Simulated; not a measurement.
# Sn2Co3Zn, r2SCAN: a self-consistent calculation at fixed positions

Program: an electronic-structure code (development build), plane waves with its own PAW datasets. The cell is a crystal's, with a point defect. It was generated, and needn't be a real material.

## Input

Lengths are in Å, energies in eV and positions fractional. Keys for the starting density, mixing and convergence are left out.

```yaml
crystal:
  lattice:
    - [4.050242, -0.001735, 0.011515]
    - [-2.026623, 3.478369, 0.014535]
    - [0.014516, 0.029538, 5.090777]
  atoms:
    - { symbol: Sn, position: [0.340262, 0.708379, 0.278888] }
    - { symbol: Sn, position: [0.698506, 0.374494, 0.724624] }
    - { symbol: Co, position: [0.3406, 0.64864, 0.753415] }
    - { symbol: Zn, position: [0.6765, 0.330337, 0.247553] }
    - { symbol: Co, position: [0.005391, 0.994936, 0.023989] }
    - { symbol: Co, position: [0.031508, 0.058198, 0.533683] }
kpoints:
  mp_grid: { grid: [5, 5, 4], shift: [0.0, 0.0, 0.0] }
magnetization:
  spin_polarized: false
scf:
  occupations: { method: tetrahedron }
  lower_state_search: "off"
hamiltonian:
  pseudopotentials: { kind: paw }
  xc: r2scan
basis:
  ecutwfc: 500
```

## Result

- Free energy: -30792.4613 eV per cell, -5132.0769 eV per atom (its zero depends on the PAW datasets)
- Valence electrons: 91
- k-points at the start of the run: 51
- Spin: not polarised

Electrons near each atom are the smooth valence density's integral over a sphere (radii in Å: Sn 1.40, Co 1.39, Zn 1.40). The spheres may overlap, only waves up to 11 Å⁻¹ are summed, and the values aren't ionic charges.

| Atom | Electrons |
|---|---|
| Sn 1 | 13.02 |
| Sn 2 | 13.06 |
| Co 3 | 17.57 |
| Zn 4 | 12.34 |
| Co 5 | 17.05 |
| Co 6 | 17.29 |

Long-wave Fourier components of the smooth valence density, as its integral over the cell times exp(-iG·r), in electrons:

| h k l | d, Å | Re | Im |
|---|---|---|---|
| 0 0 1 | 5.090 | -3.17 | 5.83 |
| 1 -1 0 | 3.501 | 6.62 | 5.19 |
| 1 0 0 | 3.498 | 7.67 | -5.51 |
| 0 1 0 | 3.477 | 4.93 | 0.90 |
| 1 0 1 | 2.898 | 5.75 | 1.26 |
| 0 1 1 | 2.887 | -1.25 | -2.00 |
| 1 -1 -1 | 2.886 | 7.97 | -5.39 |
| 1 -1 1 | 2.884 | -4.68 | 0.07 |
| 1 0 -1 | 2.869 | -3.09 | 2.55 |
| 0 1 -1 | 2.856 | 5.20 | 10.7 |
| 0 0 2 | 2.545 | -10.9 | -7.69 |
| 1 0 2 | 2.069 | 33.7 | -7.79 |
| 0 1 2 | 2.065 | 26.9 | -12.5 |
| 1 -1 -2 | 2.060 | 34.1 | 5.40 |

This state isn't known to be the ground state.
